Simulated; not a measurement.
# SiH4, B3LYP: a self-consistent calculation at fixed positions

Program: an electronic-structure code (development build), plane waves with its own PAW datasets. The system is an isolated atom, molecule or cluster in a periodic box.

## Input

Lengths are in Å, energies in eV and positions fractional. Keys for the starting density, mixing and convergence are left out.

```yaml
crystal:
  lattice:
    - [11.606024, 0.0, 0.0]
    - [0.0, 11.840769, 0.0]
    - [0.0, 0.0, 11.792332]
  atoms:
    - { symbol: Si, position: [0.488126584, 0.486497868, 0.507381137] }
    - { symbol: H, position: [0.52113485, 0.590176058, 0.561415557] }
    - { symbol: H, position: [0.421372352, 0.42837757, 0.588492682] }
    - { symbol: H, position: [0.418113096, 0.510461966, 0.411507318] }
    - { symbol: H, position: [0.581886904, 0.409823942, 0.482456633] }
kpoints:
  mp_grid: { grid: [1, 1, 1], shift: [0, 0, 0] }
magnetization:
  spin_polarized: false
scf:
  occupations: { method: fermi_dirac }
hamiltonian:
  pseudopotentials: { kind: paw }
  xc: b3lyp
basis:
  ecutwfc: 420
```

## Result

- Free energy: -704.3806 eV per cell, -140.8761 eV per atom (its zero depends on the PAW datasets)
- Valence electrons: 8
- k-points at the start of the run: 1
- Spin: not polarised

Electrons near each atom are the smooth valence density's integral over a sphere (radii in Å: Si 1.40, H 0.66). The spheres may overlap, only waves up to 11 Å⁻¹ are summed, and the values aren't ionic charges.

| Atom | Electrons |
|---|---|
| Si 1 | 4.24 |
| H 2 | 0.76 |
| H 3 | 0.78 |
| H 4 | 0.77 |
| H 5 | 0.75 |

Long-wave Fourier components of the smooth valence density, as its integral over the cell times exp(-iG·r), in electrons:

| h k l | d, Å | Re | Im |
|---|---|---|---|
| 0 1 0 | 11.841 | -7.16 | -0.68 |
| 0 0 1 | 11.792 | -7.20 | 0.45 |
| 1 0 0 | 11.606 | -7.17 | -0.62 |
| 0 1 1 | 8.355 | 6.45 | 0.30 |
| 0 1 -1 | 8.355 | 6.41 | 0.96 |
| 1 1 0 | 8.288 | 6.41 | 1.18 |
| 1 -1 0 | 8.288 | 6.42 | 0.11 |
| 1 0 1 | 8.272 | 6.47 | 0.01 |
| 1 0 -1 | 8.272 | 6.45 | 0.89 |
| 1 1 1 | 6.781 | -5.78 | -0.83 |
| 1 1 -1 | 6.781 | -5.82 | -1.12 |
| 1 -1 1 | 6.781 | -5.74 | 0.54 |
| 1 -1 -1 | 6.781 | -5.76 | -0.51 |
| 0 2 0 | 5.920 | 5.04 | 1.10 |

This state isn't known to be the ground state.
